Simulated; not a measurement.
# C4B4Nd2, a composed functional: a self-consistent calculation at fixed positions

Program: an electronic-structure code (development build), plane waves with its own PAW datasets. The cell is a crystal's, with a point defect. It was generated, and needn't be a real material.

## Input

Lengths are in Å, energies in eV and positions fractional. Keys for the starting density, mixing and convergence are left out.

```yaml
crystal:
  lattice:
    - [5.483778, -4.8e-05, 2.0e-05]
    - [-4.8e-05, 5.483583, -8.5e-05]
    - [1.4e-05, -6.0e-05, 3.837247]
  atoms:
    - { symbol: C, position: [0.173902, 0.651333, 0.507113] }
    - { symbol: C, position: [0.338015, 0.160061, 0.493725] }
    - { symbol: B, position: [0.849932, 0.338151, 0.499987] }
    - { symbol: C, position: [0.670249, 0.833281, 0.490823] }
    - { symbol: B, position: [0.364374, 0.860653, 0.47152] }
    - { symbol: C, position: [0.124049, 0.378296, 0.500598] }
    - { symbol: B, position: [0.637694, 0.110041, 0.479318] }
    - { symbol: B, position: [0.871751, 0.622481, 0.510362] }
    - { symbol: Nd, position: [0.985613, 0.998701, 0.000681] }
    - { symbol: Nd, position: [0.492396, 0.501747, 0.020218] }
kpoints:
  mp_grid: { grid: [4, 4, 5], shift: [0.0, 0.0, 0.0] }
magnetization:
  spin_polarized: false
scf:
  occupations: { method: fermi_dirac }
  lower_state_search: "off"
hamiltonian:
  pseudopotentials: { kind: paw }
  xc: { exchange: { rpbe: 0.39, b88: 0.61 }, correlation: lyp }
basis:
  ecutwfc: 420
```

## Result

- Free energy: -16321.5819 eV per cell, -1632.1582 eV per atom (its zero depends on the PAW datasets)
- Energy extrapolated to zero smearing: -16321.1138 eV per cell
- Valence electrons: 56
- k-points at the start of the run: 42
- Spin: not polarised

Electrons near each atom are the smooth valence density's integral over a sphere (radii in Å: C 1.06, B 1.15, Nd 1.40). The spheres may overlap, only waves up to 11 Å⁻¹ are summed, and the values aren't ionic charges.

| Atom | Electrons |
|---|---|
| C 1 | 4.30 |
| C 2 | 4.04 |
| B 3 | 3.78 |
| C 4 | 4.25 |
| B 5 | 3.55 |
| C 6 | 4.25 |
| B 7 | 3.59 |
| B 8 | 3.63 |
| Nd 9 | 11.59 |
| Nd 10 | 11.58 |

Long-wave Fourier components of the smooth valence density, as its integral over the cell times exp(-iG·r), in electrons:

| h k l | d, Å | Re | Im |
|---|---|---|---|
| 1 0 0 | 5.484 | 0.47 | -1.01 |
| 0 1 0 | 5.484 | -0.51 | 0.60 |
| 1 -1 0 | 3.878 | 11.2 | 2.95 |
| 1 1 0 | 3.877 | 8.91 | 1.93 |
| 0 0 1 | 3.837 | -2.24 | -1.74 |
| 1 0 1 | 3.144 | -0.39 | 3.05 |
| 0 1 -1 | 3.144 | 0.52 | -0.45 |
| 1 0 -1 | 3.144 | -0.37 | 0.21 |
| 0 1 1 | 3.144 | 0.48 | 0.08 |
| 2 0 0 | 2.742 | 7.04 | 0.31 |
| 0 2 0 | 2.742 | 8.23 | -0.15 |
| 1 -1 1 | 2.728 | 15.4 | -1.19 |
| 1 1 -1 | 2.728 | 17.5 | 0.70 |
| 1 -1 -1 | 2.728 | 15.1 | 0.00 |

This state isn't known to be the ground state.
